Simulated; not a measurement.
# Ge4Ca2Be4, PBEsol with spin-orbit coupling: a self-consistent calculation at fixed positions

Program: an electronic-structure code (development build), plane waves with its own PAW datasets. The cell is strained, with displaced atoms. It was generated, and needn't be a real material.

## Input

Lengths are in Å, energies in eV and positions fractional. Keys for the starting density, mixing and convergence are left out.

```yaml
crystal:
  lattice:
    - [4.078938, -0.066931, 0.052186]
    - [-0.066931, 3.891337, 0.04219]
    - [0.128777, 0.10411, 10.416308]
  atoms:
    - { symbol: Ge, position: [0.247165, 0.262563, 0.373453] }
    - { symbol: Ge, position: [0.768493, 0.768758, 0.631228] }
    - { symbol: Ca, position: [0.249385, 0.273745, 0.738299] }
    - { symbol: Ca, position: [0.748602, 0.752666, 0.245018] }
    - { symbol: Be, position: [0.240509, 0.265562, 0.112765] }
    - { symbol: Be, position: [0.734751, 0.759765, 0.889659] }
    - { symbol: Ge, position: [0.765499, 0.261587, 0.00522] }
    - { symbol: Ge, position: [0.232344, 0.758682, 0.998331] }
    - { symbol: Be, position: [0.776849, 0.222702, 0.490129] }
    - { symbol: Be, position: [0.25527, 0.714402, 0.50426] }
kpoints:
  mp_grid: { grid: [5, 5, 2], shift: [0.5, 0.5, 0.0] }
magnetization:
  noncollinear: true
  spin_orbit: true
scf:
  occupations: { method: fermi_dirac }
hamiltonian:
  pseudopotentials: { kind: paw_fr }
  xc: pbesol
basis:
  ecutwfc: 420
```

## Result

- Free energy: -20965.3176 eV per cell, -2096.5318 eV per atom (its zero depends on the PAW datasets)
- Energy extrapolated to zero smearing: -20965.2855 eV per cell
- Valence electrons: 84
- k-points at the start of the run: 26
- Spin: spinor wavefunctions, with every site's spin moment under 0.01 μB

Electrons near each atom are the smooth valence density's integral over a sphere (radii in Å: Ge 1.40, Ca 1.40, Be 1.31). The spheres may overlap, only waves up to 11 Å⁻¹ are summed, and the values aren't ionic charges.

| Atom | Electrons |
|---|---|
| Ge 1 | 13.13 |
| Ge 2 | 13.10 |
| Ca 3 | 8.48 |
| Ca 4 | 8.49 |
| Be 5 | 2.05 |
| Be 6 | 2.00 |
| Ge 7 | 13.21 |
| Ge 8 | 13.21 |
| Be 9 | 1.85 |
| Be 10 | 1.85 |

Long-wave Fourier components of the smooth valence density, as its integral over the cell times exp(-iG·r), in electrons:

| h k l | d, Å | Re | Im |
|---|---|---|---|
| 0 0 1 | 10.412 | 7.09 | -0.13 |
| 0 0 2 | 5.206 | 10.5 | -2.09 |
| 1 0 0 | 4.076 | 3.91 | -0.08 |
| 0 1 0 | 3.889 | -0.77 | 0.03 |
| 1 0 1 | 3.829 | -2.10 | 1.78 |
| 1 0 -1 | 3.763 | 4.28 | 0.27 |
| 0 1 1 | 3.669 | -4.71 | 1.54 |
| 0 1 -1 | 3.618 | 3.97 | 0.40 |
| 0 0 3 | 3.471 | 35.2 | -1.34 |
| 1 0 2 | 3.250 | 21.2 | -1.79 |
| 1 0 -2 | 3.170 | -16.8 | 0.49 |
| 0 1 2 | 3.148 | 17.8 | -2.30 |
| 0 1 -2 | 3.084 | -16.7 | 0.99 |
| 1 -1 0 | 2.863 | 10.7 | 1.06 |

This state isn't known to be the ground state.
